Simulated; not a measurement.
# Ge, a composed functional: a self-consistent calculation at fixed positions

Program: an electronic-structure code (development build), plane waves with its own PAW datasets. The system is an isolated atom, molecule or cluster in a periodic box.

## Input

Lengths are in Å, energies in eV and positions fractional. Keys for the starting density, mixing and convergence are left out.

```yaml
crystal:
  lattice:
    - [8.506504, 0.0, 0.0]
    - [0.0, 10.138229, 0.0]
    - [0.0, 0.0, 10.36196]
  atoms:
    - { symbol: Ge, position: [0.919377, 0.487836, 0.68371] }
kpoints:
  mp_grid: { grid: [1, 1, 1], shift: [0.0, 0.0, 0.0] }
magnetization:
  spin_polarized: false
scf:
  occupations: { method: fermi_dirac, width: 0.0215 }
  lower_state_search: "off"
hamiltonian:
  pseudopotentials: { kind: paw }
  xc: { exchange: r2scan, correlation: pbe }
basis:
  ecutwfc: 500
```

## Result

- Free energy: -4296.9358 eV per cell, -4296.9358 eV per atom (its zero depends on the PAW datasets)
- Energy extrapolated to zero smearing: -4296.8948 eV per cell
- Valence electrons: 14
- k-points at the start of the run: 1
- Spin: not polarised

Electrons near each atom are the smooth valence density's integral over a sphere (radii in Å: Ge 1.40). The spheres may overlap, only waves up to 11 Å⁻¹ are summed, and the values aren't ionic charges.

| Atom | Electrons |
|---|---|
| Ge 1 | 12.31 |

Long-wave Fourier components of the smooth valence density, as its integral over the cell times exp(-iG·r), in electrons:

| h k l | d, Å | Re | Im |
|---|---|---|---|
| 0 0 1 | 10.362 | -5.42 | 12.3 |
| 0 1 0 | 10.138 | -13.3 | -1.02 |
| 1 0 0 | 8.507 | 11.5 | 6.37 |
| 0 1 1 | 7.247 | 6.08 | -11.3 |
| 0 1 -1 | 7.247 | 4.29 | 12.1 |
| 1 0 1 | 6.575 | -10.1 | 7.62 |
| 1 0 -1 | 6.575 | 1.14 | -12.6 |
| 1 1 0 | 6.516 | -10.5 | -6.94 |
| 1 -1 0 | 6.516 | -11.5 | -5.26 |
| 1 1 1 | 5.516 | 10.2 | -6.58 |
| 1 1 -1 | 5.516 | -2.01 | 12.0 |
| 1 -1 1 | 5.516 | 9.11 | -8.05 |
| 1 -1 -1 | 5.516 | -0.17 | 12.2 |
| 0 0 2 | 5.181 | -8.05 | -8.86 |

This state isn't known to be the ground state.
